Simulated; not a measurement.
# Ru3B2Tm, r2SCAN: a self-consistent calculation at fixed positions

Program: an electronic-structure code (development build), plane waves with its own PAW datasets. The cell is a known structure type with other elements put in, then strained and with its atoms displaced. It was generated, and needn't be a real material.

## Input

Lengths are in Å, energies in eV and positions fractional. Keys for the starting density, mixing and convergence are left out.

```yaml
crystal:
  lattice:
    - [2.703466, 4.67298, -0.008319]
    - [-2.687859, 4.663969, -0.011926]
    - [0.001952, -0.006325, 2.905342]
  atoms:
    - { symbol: Ru, position: [0.501075, 0.498796, 0.509353] }
    - { symbol: Ru, position: [0.510768, 0.971478, 0.460392] }
    - { symbol: Ru, position: [0.982591, 0.494827, 0.498863] }
    - { symbol: B, position: [0.339696, 0.322684, 0.988383] }
    - { symbol: B, position: [0.662546, 0.656718, 0.983682] }
    - { symbol: Tm, position: [0.986838, 0.014174, 0.022489] }
kpoints:
  mp_grid: { grid: [4, 4, 6], shift: [0.5, 0.0, 0.0] }
magnetization:
  spin_polarized: false
scf:
  occupations: { method: fermi_dirac }
  lower_state_search: standard
hamiltonian:
  pseudopotentials: { kind: paw }
  xc: r2scan
basis:
  ecutwfc: 500
```

## Result

- Free energy: -30909.1830 eV per cell, -5151.5305 eV per atom (its zero depends on the PAW datasets)
- Energy extrapolated to zero smearing: -30909.0006 eV per cell
- Valence electrons: 77
- k-points at the start of the run: 48
- Spin: not polarised

Electrons near each atom are the smooth valence density's integral over a sphere (radii in Å: Ru 1.40, B 1.15, Tm 1.40). The spheres may overlap, only waves up to 11 Å⁻¹ are summed, and the values aren't ionic charges.

| Atom | Electrons |
|---|---|
| Ru 1 | 15.84 |
| Ru 2 | 15.81 |
| Ru 3 | 15.77 |
| B 4 | 3.21 |
| B 5 | 3.69 |
| Tm 6 | 21.06 |

Long-wave Fourier components of the smooth valence density, as its integral over the cell times exp(-iG·r), in electrons:

| h k l | d, Å | Re | Im |
|---|---|---|---|
| 1 0 0 | 4.676 | 3.93 | 4.00 |
| 1 1 0 | 4.668 | 4.50 | -3.51 |
| 0 1 0 | 4.662 | 3.90 | -0.06 |
| 0 0 1 | 2.905 | -9.86 | -3.78 |
| 2 1 0 | 2.699 | 8.43 | -0.51 |
| 1 -1 0 | 2.696 | 8.27 | 3.70 |
| 1 2 0 | 2.692 | 8.34 | -2.22 |
| 1 1 -1 | 2.471 | 20.5 | 1.39 |
| 0 1 -1 | 2.469 | 20.7 | 2.07 |
| 1 0 -1 | 2.469 | 20.0 | 0.35 |
| 1 0 1 | 2.467 | 20.5 | -0.91 |
| 0 1 1 | 2.462 | 21.0 | -6.67 |
| 1 1 1 | 2.462 | 20.0 | 2.21 |
| 2 0 0 | 2.338 | 33.9 | 2.68 |

This state isn't known to be the ground state.
